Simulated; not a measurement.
# BrAg, Hartree-Fock: a self-consistent calculation at fixed positions

Program: an electronic-structure code (development build), plane waves with its own PAW datasets. The cell matches entry 9011682 of the Crystallography Open Database, at 0.977 times its volume per atom.

## Input

Lengths are in Å, energies in eV and positions fractional. Keys for the starting density, mixing and convergence are left out.

```yaml
crystal:
  lattice:
    - [0.0, 2.863277, 2.863277]
    - [2.863277, 0.0, 2.863277]
    - [2.863277, 2.863277, 0.0]
  atoms:
    - { symbol: Br, position: [0.5, 0.5, 0.5] }
    - { symbol: Ag, position: [0.0, 0.0, 0.0] }
kpoints:
  mp_grid: { grid: [3, 3, 3], shift: [0, 0, 0] }
magnetization:
  spin_polarized: false
scf:
  occupations: { method: fermi_dirac }
hamiltonian:
  pseudopotentials: { kind: paw }
  xc: hf
basis:
  ecutwfc: 420
```

## Result

The hybrid ran on the mesh above. Its free energy and density were then corrected to a 5×5×5 mesh, by adding the change that a PBE run showed between the two meshes.

- Free energy: -10278.8805 eV per cell, -5139.4402 eV per atom (its zero depends on the PAW datasets)
- Valence electrons: 26
- k-points at the start of the run: 4
- Spin: not polarised

Electrons near each atom are the smooth valence density's integral over a sphere (radii in Å: Br 1.40, Ag 1.40). The spheres may overlap, only waves up to 11 Å⁻¹ are summed, and the values aren't ionic charges.

| Atom | Electrons |
|---|---|
| Br 1 | 6.23 |
| Ag 2 | 17.89 |

Long-wave Fourier components of the smooth valence density, as its integral over the cell times exp(-iG·r), in electrons:

| h k l | d, Å | Re | Im |
|---|---|---|---|
| 0 0 1 | 3.306 | 10.1 | 0.00 |
| 0 1 0 | 3.306 | 10.1 | 0.00 |
| 1 0 0 | 3.306 | 10.1 | 0.00 |
| 1 1 1 | 3.306 | 10.1 | 0.00 |
| 0 1 1 | 2.863 | 15.0 | 0.00 |
| 1 0 1 | 2.863 | 15.0 | 0.00 |
| 1 1 0 | 2.863 | 15.0 | 0.00 |
| 0 1 -1 | 2.025 | 9.49 | 0.00 |
| 1 0 -1 | 2.025 | 9.49 | 0.00 |
| 1 1 2 | 2.025 | 9.49 | 0.00 |
| 1 2 1 | 2.025 | 9.49 | 0.00 |
| 1 -1 0 | 2.025 | 9.49 | 0.00 |
| 2 1 1 | 2.025 | 9.49 | 0.00 |
| 1 1 -1 | 1.727 | 6.66 | 0.00 |

This state isn't known to be the ground state.
